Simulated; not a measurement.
# Lu2P2O8, r2SCAN: a self-consistent calculation at fixed positions

Program: an electronic-structure code (development build), plane waves with its own PAW datasets. The cell is a slab in vacuum. It was generated, and needn't be a real material.

## Input

Lengths are in Å, energies in eV and positions fractional. Keys for the starting density, mixing and convergence are left out.

```yaml
crystal:
  lattice:
    - [5.50228, 0.0, 0.0]
    - [-2.545767, -5.129603, 0.0]
    - [0.0, 0.0, 16.67905]
  atoms:
    - { symbol: Lu, position: [0.082254, 0.823465, 0.028647] }
    - { symbol: Lu, position: [0.59172, 0.819227, 0.172224] }
    - { symbol: P, position: [0.079848, 0.32758, 0.16722] }
    - { symbol: P, position: [0.583745, 0.329232, 0.016686] }
    - { symbol: O, position: [0.841567, 0.246962, 0.226867] }
    - { symbol: O, position: [0.844943, 0.749961, 0.266702] }
    - { symbol: O, position: [0.02185, 0.086242, 0.122834] }
    - { symbol: O, position: [0.522296, 0.072028, 0.075341] }
    - { symbol: O, position: [0.334483, 0.895836, 0.268624] }
    - { symbol: O, position: [0.144512, 0.559073, 0.118029] }
    - { symbol: O, position: [0.657917, 0.572706, 0.076866] }
    - { symbol: O, position: [0.322285, 0.376509, 0.223913] }
kpoints:
  mp_grid: { grid: [4, 4, 1], shift: [0.5, 0.0, 0.0] }
magnetization:
  spin_polarized: false
scf:
  occupations: { method: cold, width: 0.0848 }
  lower_state_search: "off"
hamiltonian:
  pseudopotentials: { kind: paw }
  xc: r2scan
basis:
  ecutwfc: 500
```

## Result

- Free energy: -35551.8422 eV per cell, -2962.6535 eV per atom (its zero depends on the PAW datasets)
- Energy extrapolated to zero smearing: -35551.8461 eV per cell
- Valence electrons: 108
- k-points at the start of the run: 8
- Spin: not polarised

Electrons near each atom are the smooth valence density's integral over a sphere (radii in Å: Lu 1.40, P 1.39, O 0.95). The spheres may overlap, only waves up to 11 Å⁻¹ are summed, and the values aren't ionic charges.

| Atom | Electrons |
|---|---|
| Lu 1 | 22.76 |
| Lu 2 | 22.93 |
| P 3 | 10.50 |
| P 4 | 5.99 |
| O 5 | 5.80 |
| O 6 | 5.22 |
| O 7 | 6.03 |
| O 8 | 5.79 |
| O 9 | 5.19 |
| O 10 | 6.03 |
| O 11 | 5.85 |
| O 12 | 5.77 |

Long-wave Fourier components of the smooth valence density, as its integral over the cell times exp(-iG·r), in electrons:

| h k l | d, Å | Re | Im |
|---|---|---|---|
| 0 0 1 | 16.679 | 62.3 | -68.3 |
| 0 0 2 | 8.339 | -4.34 | -54.2 |
| 0 0 3 | 5.560 | -9.95 | -9.29 |
| 0 1 0 | 5.130 | 15.2 | 30.6 |
| 1 0 0 | 4.929 | 1.69 | 1.06 |
| 0 1 1 | 4.903 | 25.8 | 11.6 |
| 0 1 -1 | 4.903 | -6.90 | 28.4 |
| 1 -1 0 | 4.767 | 1.68 | -0.08 |
| 1 0 1 | 4.727 | 12.6 | 4.14 |
| 1 0 -1 | 4.727 | 1.40 | -9.95 |
| 1 -1 1 | 4.584 | 17.7 | -13.9 |
| 1 -1 -1 | 4.584 | -17.4 | -8.67 |
| 0 1 2 | 4.369 | 16.1 | -0.70 |
| 0 1 -2 | 4.369 | -11.8 | 12.2 |

This state isn't known to be the ground state.
